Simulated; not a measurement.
# Zn4K4O6, PBE: a self-consistent calculation at fixed positions

Program: an electronic-structure code (development build), plane waves with its own PAW datasets. The cell is a known structure type with other elements put in, then strained and with its atoms displaced. It was generated, and needn't be a real material.

## Input

Lengths are in Å, energies in eV and positions fractional. Keys for the starting density, mixing and convergence are left out.

```yaml
crystal:
  lattice:
    - [6.557728, 0.008062, -0.051408]
    - [0.008245, 6.712905, -0.000746]
    - [-3.114117, -0.004426, 5.939531]
  atoms:
    - { symbol: Zn, position: [0.319968, 0.126195, 0.088887] }
    - { symbol: Zn, position: [0.653035, 0.624446, 0.393994] }
    - { symbol: Zn, position: [0.66356, 0.855602, 0.92722] }
    - { symbol: Zn, position: [0.311977, 0.376954, 0.597025] }
    - { symbol: K, position: [0.161768, 0.856586, 0.423458] }
    - { symbol: K, position: [0.837636, 0.371437, 0.089604] }
    - { symbol: K, position: [0.835121, 0.149675, 0.588227] }
    - { symbol: K, position: [0.098186, 0.659101, 0.895787] }
    - { symbol: O, position: [0.378601, 0.43936, 0.255379] }
    - { symbol: O, position: [0.625432, 0.913499, 0.249904] }
    - { symbol: O, position: [0.596739, 0.55763, 0.725749] }
    - { symbol: O, position: [0.3814, 0.057117, 0.739931] }
    - { symbol: O, position: [0.999102, 0.013145, 0.996201] }
    - { symbol: O, position: [0.00365, 0.514967, 0.50426] }
kpoints:
  mp_grid: { grid: [3, 3, 3], shift: [0.0, 0.5, 0.5] }
magnetization:
  spin_polarized: false
scf:
  occupations: { method: fermi_dirac }
  lower_state_search: "off"
hamiltonian:
  pseudopotentials: { kind: paw }
  xc: pbe
basis:
  ecutwfc: 420
```

## Result

- Free energy: -22832.1573 eV per cell, -1630.8684 eV per atom (its zero depends on the PAW datasets)
- Energy extrapolated to zero smearing: -22832.1562 eV per cell
- Valence electrons: 120
- k-points at the start of the run: 14
- Spin: not polarised

Electrons near each atom are the smooth valence density's integral over a sphere (radii in Å: Zn 1.40, K 1.40, O 0.95). The spheres may overlap, only waves up to 11 Å⁻¹ are summed, and the values aren't ionic charges.

| Atom | Electrons |
|---|---|
| Zn 1 | 10.96 |
| Zn 2 | 11.13 |
| Zn 3 | 10.92 |
| Zn 4 | 11.13 |
| K 5 | 7.93 |
| K 6 | 7.89 |
| K 7 | 7.87 |
| K 8 | 7.90 |
| O 9 | 5.48 |
| O 10 | 5.48 |
| O 11 | 5.49 |
| O 12 | 5.48 |
| O 13 | 5.55 |
| O 14 | 5.57 |

Long-wave Fourier components of the smooth valence density, as the integral over the cell of the density times exp(-iG·r), in electrons:

| h k l | d, Å | Re | Im |
|---|---|---|---|
| 0 1 0 | 6.713 | -1.75 | 2.55 |
| 0 0 1 | 5.915 | -0.69 | -0.15 |
| 1 0 0 | 5.784 | -8.07 | -0.18 |
| 1 0 -1 | 5.687 | -0.50 | 0.56 |
| 0 1 -1 | 4.438 | 19.3 | 0.27 |
| 0 1 1 | 4.438 | 21.7 | 0.58 |
| 1 1 0 | 4.386 | -14.1 | -2.61 |
| 1 -1 0 | 4.377 | 14.7 | -0.70 |
| 1 1 -1 | 4.344 | -2.51 | -2.25 |
| 1 -1 -1 | 4.334 | -0.84 | -0.13 |
| 1 0 1 | 3.409 | 3.42 | 4.85 |
| 0 2 0 | 3.356 | 15.2 | -0.13 |
| 1 0 -2 | 3.350 | 34.4 | 0.06 |
| 2 0 -1 | 3.278 | 3.52 | -2.73 |

This state isn't known to be the ground state.
